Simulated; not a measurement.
# Ni2NdSi2, PBE +U: a self-consistent calculation at fixed positions

Program: an electronic-structure code (development build), plane waves with its own PAW datasets. The cell matches entry 1537828 of the Crystallography Open Database, at 0.972 times its volume per atom.

## Input

Lengths are in Å, energies in eV and positions fractional. Keys for the starting density, mixing and convergence are left out.

```yaml
crystal:
  lattice:
    - [-1.99206151, 1.99206151, 4.75380567]
    - [1.99206151, -1.99206151, 4.75380567]
    - [1.99206151, 1.99206151, -4.75380567]
  atoms:
    - { symbol: Ni, position: [0.75, 0.25, 0.5], spin: 2.0 }
    - { symbol: Ni, position: [0.25, 0.75, 0.5], spin: 2.0 }
    - { symbol: Nd, position: [0.0, 0.0, 0.0], spin: 3.0 }
    - { symbol: Si, position: [0.371, 0.371, 0.0] }
    - { symbol: Si, position: [0.629, 0.629, 0.0] }
kpoints:
  mp_grid: { grid: [5, 5, 6], shift: [0.0, 0.0, 0.0] }
magnetization:
  spin_polarized: true
scf:
  occupations: { method: fermi_dirac }
hamiltonian:
  pseudopotentials: { kind: paw }
  xc: pbe
  hubbard:
    projectors: all-electron-ortho-atomic
    sites:
      - { species: Nd, l: f, u_eff: 6.72 }
      - { species: Ni, l: d, u_eff: 1.31 }
basis:
  ecutwfc: 420
```

## Result

- Free energy: -20284.0152 eV per cell, -4056.8030 eV per atom (its zero depends on the PAW datasets)
- Energy extrapolated to zero smearing: -20283.9653 eV per cell
- Valence electrons: 58
- k-points at the start of the run: 76 (the crystal's symmetry wasn't imposed)
- Spin: collinear
- Total spin moment of the cell: about 3.1 μB

Electrons near each atom are the smooth valence density's integral over a sphere (radii in Å: Ni 1.38, Nd 1.40, Si 1.40). The spheres may overlap, only waves up to 11 Å⁻¹ are summed, and the values aren't ionic charges. The spin moments are the program's own, from other spheres that don't overlap.

| Atom | Electrons | Spin moment, μB |
|---|---|---|
| Ni 1 | 18.04 | 0.01 |
| Ni 2 | 18.04 | 0.01 |
| Nd 3 | 11.57 | 3.01 |
| Si 4 | 3.76 | -0.01 |
| Si 5 | 3.76 | -0.01 |

Long-wave Fourier components of the smooth valence density, as its integral over the cell times exp(-iG·r), in electrons:

| h k l | d, Å | Re | Im |
|---|---|---|---|
| 1 1 -1 | 4.754 | -22.2 | 0.00 |
| 1 0 -1 | 3.675 | 5.75 | 0.00 |
| 0 1 0 | 3.675 | 5.75 | 0.00 |
| 0 1 -1 | 3.675 | 5.75 | 0.00 |
| 1 0 0 | 3.675 | 5.75 | 0.00 |
| 0 0 1 | 2.817 | -18.8 | 0.00 |
| 1 -1 0 | 2.817 | -18.8 | 0.00 |
| 1 2 -2 | 2.480 | 5.68 | 0.00 |
| 1 2 -1 | 2.480 | 5.67 | 0.00 |
| 2 1 -2 | 2.480 | 5.67 | 0.00 |
| 2 1 -1 | 2.480 | 5.68 | 0.00 |
| 0 2 -1 | 2.424 | 28.8 | 0.00 |
| 1 1 0 | 2.424 | 28.8 | 0.00 |
| 1 1 -2 | 2.424 | 28.8 | 0.00 |

This state isn't known to be the ground state. An open f shell has many self-consistent states, and a run often ends in a higher one.
